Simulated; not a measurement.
# V4O6, r2SCAN +U: a self-consistent calculation at fixed positions

Program: an electronic-structure code (development build), plane waves with its own PAW datasets. The cell is strained, with displaced atoms. It was generated, and needn't be a real material.

## Input

Lengths are in Å, energies in eV and positions fractional. Keys for the starting density, mixing and convergence are left out.

```yaml
crystal:
  lattice:
    - [5.48305128, -0.01376087, 0.00272156]
    - [3.22567041, 4.407435, -0.01412922]
    - [3.23469454, 1.61630363, 4.11410122]
  atoms:
    - { symbol: V, position: [0.1132342, 0.07537456, 0.11235771], spin: 2.0 }
    - { symbol: V, position: [0.39705507, 0.39415997, 0.41331774], spin: 2.0 }
    - { symbol: V, position: [0.89848874, 0.90350827, 0.90821698], spin: 2.0 }
    - { symbol: V, position: [0.60250488, 0.61499349, 0.59486761], spin: 2.0 }
    - { symbol: O, position: [0.66803224, 0.80990676, 0.27410554], spin: 0.0 }
    - { symbol: O, position: [0.25691614, 0.69287002, 0.79382999], spin: 0.0 }
    - { symbol: O, position: [0.78125175, 0.25769936, 0.72048022], spin: 0.0 }
    - { symbol: O, position: [0.30089573, 0.21405076, 0.75604914], spin: 0.0 }
    - { symbol: O, position: [0.75628694, 0.30755442, 0.19572297], spin: 0.0 }
    - { symbol: O, position: [0.21998232, 0.78616173, 0.25103765], spin: 0.0 }
kpoints:
  mp_grid: { grid: [5, 5, 5], shift: [0.5, 0.5, 0.0] }
magnetization:
  spin_polarized: true
scf:
  occupations: { method: fermi_dirac, width: 0.0234 }
  lower_state_search: full
hamiltonian:
  pseudopotentials: { kind: paw }
  xc: r2scan
  hubbard:
    projectors: all-electron-ortho-atomic
    sites: [{ species: V, l: d, u_eff: 3.99 }]
    double_counting: amf
basis:
  ecutwfc: 500
```

## Result

- Free energy: -15051.2283 eV per cell, -1505.1228 eV per atom (its zero depends on the PAW datasets)
- Energy extrapolated to zero smearing: -15051.2283 eV per cell
- Valence electrons: 88
- k-points at the start of the run: 63
- Spin: collinear
- Total spin moment of the cell: about 0.0 μB

Electrons near each atom are the smooth valence density's integral over a sphere (radii in Å: V 1.40, O 0.95). The spheres may overlap, only waves up to 11 Å⁻¹ are summed, and the values aren't ionic charges. The spin moments are the program's own, from other spheres that don't overlap.

| Atom | Electrons | Spin moment, μB |
|---|---|---|
| V 1 | 18.87 | 0.09 |
| V 2 | 16.78 | 0.01 |
| V 3 | 16.80 | -0.10 |
| V 4 | 18.32 | 0.01 |
| O 5 | 6.73 | 0.00 |
| O 6 | 6.55 | -0.01 |
| O 7 | 6.53 | -0.02 |
| O 8 | 6.62 | -0.02 |
| O 9 | 6.38 | -0.01 |
| O 10 | 7.42 | 0.00 |

Long-wave Fourier components of the smooth valence density, as the integral over the cell of the density times exp(-iG·r), in electrons:

| h k l | d, Å | Re | Im |
|---|---|---|---|
| 1 1 1 | 4.662 | -0.01 | -0.18 |
| 0 0 1 | 4.118 | 0.73 | -0.47 |
| 0 1 0 | 4.112 | 2.12 | 1.08 |
| 1 0 0 | 4.109 | -2.57 | -0.95 |
| 1 0 1 | 3.679 | 20.4 | -1.59 |
| 1 1 0 | 3.667 | 20.2 | -2.04 |
| 0 1 1 | 3.649 | 21.9 | -2.73 |
| 2 1 1 | 2.718 | -32.9 | 1.40 |
| 1 1 2 | 2.716 | -32.9 | 0.23 |
| 1 2 1 | 2.707 | -32.3 | 0.44 |
| 0 1 -1 | 2.492 | 20.0 | 3.26 |
| 1 -1 0 | 2.482 | 20.1 | -0.75 |
| 1 0 -1 | 2.481 | 22.4 | -0.75 |
| 2 1 2 | 2.353 | -1.91 | 0.94 |

This state isn't known to be the ground state.
